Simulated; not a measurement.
# Mg2V4Ga8, a composed functional: a self-consistent calculation at fixed positions

Program: an electronic-structure code (development build), plane waves with its own PAW datasets. The cell is a known structure type with other elements put in, at an estimated volume. It was generated, and needn't be a real material.

## Input

Lengths are in Å, energies in eV and positions fractional. Keys for the starting density, mixing and convergence are left out.

```yaml
crystal:
  lattice:
    - [0.0, 4.910946, 4.910946]
    - [4.910946, 0.0, 4.910946]
    - [4.910946, 4.910946, 0.0]
  atoms:
    - { symbol: Mg, position: [0.0, 0.0, 0.0] }
    - { symbol: Mg, position: [0.25, 0.25, 0.25] }
    - { symbol: V, position: [0.625, 0.625, 0.625] }
    - { symbol: V, position: [0.125, 0.625, 0.625] }
    - { symbol: V, position: [0.625, 0.625, 0.125] }
    - { symbol: V, position: [0.625, 0.125, 0.625] }
    - { symbol: Ga, position: [0.384, 0.384, 0.384] }
    - { symbol: Ga, position: [0.402, 0.866, 0.866] }
    - { symbol: Ga, position: [0.384, 0.384, 0.848] }
    - { symbol: Ga, position: [0.866, 0.402, 0.866] }
    - { symbol: Ga, position: [0.848, 0.384, 0.384] }
    - { symbol: Ga, position: [0.866, 0.866, 0.866] }
    - { symbol: Ga, position: [0.384, 0.848, 0.384] }
    - { symbol: Ga, position: [0.866, 0.866, 0.402] }
kpoints:
  mp_grid: { grid: [3, 3, 3], shift: [0.0, 0.0, 0.0] }
magnetization:
  spin_polarized: false
scf:
  occupations: { method: fermi_dirac }
  lower_state_search: "off"
hamiltonian:
  pseudopotentials: { kind: paw }
  xc: { exchange: { b88: 0.27, pbe: 0.73 }, correlation: pbe }
basis:
  ecutwfc: 420
```

## Result

- Free energy: -45775.7600 eV per cell, -3269.6971 eV per atom (its zero depends on the PAW datasets)
- Energy extrapolated to zero smearing: -45775.5595 eV per cell
- Valence electrons: 176
- k-points at the start of the run: 4
- Spin: not polarised

Electrons near each atom are the smooth valence density's integral over a sphere (radii in Å: Mg 1.40, V 1.40, Ga 1.40). The spheres may overlap, only waves up to 11 Å⁻¹ are summed, and the values aren't ionic charges.

| Atom | Electrons |
|---|---|
| Mg 1 | 9.50 |
| Mg 2 | 9.50 |
| V 3 | 12.59 |
| V 4 | 12.59 |
| V 5 | 12.59 |
| V 6 | 12.59 |
| Ga 7 | 12.39 |
| Ga 8 | 12.39 |
| Ga 9 | 12.39 |
| Ga 10 | 12.39 |
| Ga 11 | 12.39 |
| Ga 12 | 12.39 |
| Ga 13 | 12.39 |
| Ga 14 | 12.39 |

Long-wave Fourier components of the smooth valence density, as its integral over the cell times exp(-iG·r), in electrons:

| h k l | d, Å | Re | Im |
|---|---|---|---|
| 0 0 1 | 5.671 | -12.7 | 12.7 |
| 0 1 0 | 5.671 | -12.7 | 12.7 |
| 1 0 0 | 5.671 | -12.7 | 12.7 |
| 1 1 1 | 5.671 | -12.7 | -12.7 |
| 0 1 -1 | 3.473 | 16.0 | 0.00 |
| 1 0 -1 | 3.473 | 16.0 | 0.00 |
| 1 1 2 | 3.473 | 16.0 | 0.00 |
| 1 2 1 | 3.473 | 16.0 | 0.00 |
| 1 -1 0 | 3.473 | 16.0 | 0.00 |
| 2 1 1 | 3.473 | 16.0 | 0.00 |
| 0 1 2 | 2.961 | 17.3 | 17.3 |
| 0 2 1 | 2.961 | 17.3 | 17.3 |
| 1 0 2 | 2.961 | 17.3 | 17.3 |
| 1 1 -1 | 2.961 | 17.3 | -17.3 |

This state isn't known to be the ground state.
